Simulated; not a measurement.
# Hg2Y2Re2, HSE06: a self-consistent calculation at fixed positions

Program: an electronic-structure code (development build), plane waves with its own PAW datasets. The cell is a known structure type with other elements put in, then strained and with its atoms displaced. It was generated, and needn't be a real material.

## Input

Lengths are in Å, energies in eV and positions fractional. Keys for the starting density, mixing and convergence are left out.

```yaml
crystal:
  lattice:
    - [4.657278, 0.033712, 0.011292]
    - [-2.299443, 3.944753, -0.00783]
    - [0.016945, -0.003785, 6.872286]
  atoms:
    - { symbol: Hg, position: [0.309735, 0.62823, 0.230573] }
    - { symbol: Hg, position: [0.681328, 0.33452, 0.735823] }
    - { symbol: "Y", position: [0.060647, 0.007966, 0.016342] }
    - { symbol: "Y", position: [0.949478, 0.014527, 0.518099] }
    - { symbol: Re, position: [0.379727, 0.759319, 0.74413] }
    - { symbol: Re, position: [0.696517, 0.350992, 0.273387] }
kpoints:
  mp_grid: { grid: [3, 3, 2], shift: [0, 0, 0] }
magnetization:
  spin_polarized: false
scf:
  occupations: { method: fermi_dirac }
hamiltonian:
  pseudopotentials: { kind: paw }
  xc: hse06
basis:
  ecutwfc: 420
```

## Result

The hybrid ran on the mesh above. Its free energy and density were then corrected to a 5×5×3 mesh, by adding the change that a PBE run showed between the two meshes.

- Free energy: -57067.8232 eV per cell, -9511.3039 eV per atom (its zero depends on the PAW datasets)
- Valence electrons: 92
- k-points at the start of the run: 10
- Spin: not polarised

Electrons near each atom are the smooth valence density's integral over a sphere (radii in Å: Hg 1.40, Y 1.40, Re 1.40). The spheres may overlap, only waves up to 11 Å⁻¹ are summed, and the values aren't ionic charges.

| Atom | Electrons |
|---|---|
| Hg 1 | 18.95 |
| Hg 2 | 19.10 |
| Y 3 | 8.92 |
| Y 4 | 9.04 |
| Re 5 | 13.79 |
| Re 6 | 13.60 |

Long-wave Fourier components of the smooth valence density, as its integral over the cell times exp(-iG·r), in electrons:

| h k l | d, Å | Re | Im |
|---|---|---|---|
| 0 0 1 | 6.872 | -1.84 | 0.29 |
| 1 0 0 | 4.041 | -10.1 | 2.07 |
| 1 -1 0 | 3.989 | -15.8 | 0.36 |
| 0 1 0 | 3.961 | -9.86 | -0.94 |
| 1 0 1 | 3.489 | -10.1 | -12.6 |
| 1 0 -1 | 3.478 | 11.0 | -3.47 |
| 1 -1 1 | 3.457 | 10.4 | -4.71 |
| 1 -1 -1 | 3.443 | -8.02 | 2.75 |
| 0 0 2 | 3.436 | -33.6 | -6.41 |
| 0 1 -1 | 3.434 | -4.63 | -5.51 |
| 0 1 1 | 3.430 | 5.14 | 12.0 |
| 1 0 2 | 2.622 | 20.8 | -1.95 |
| 1 0 -2 | 2.613 | 26.6 | -1.49 |
| 1 -1 2 | 2.610 | 30.2 | -0.10 |

This state isn't known to be the ground state.
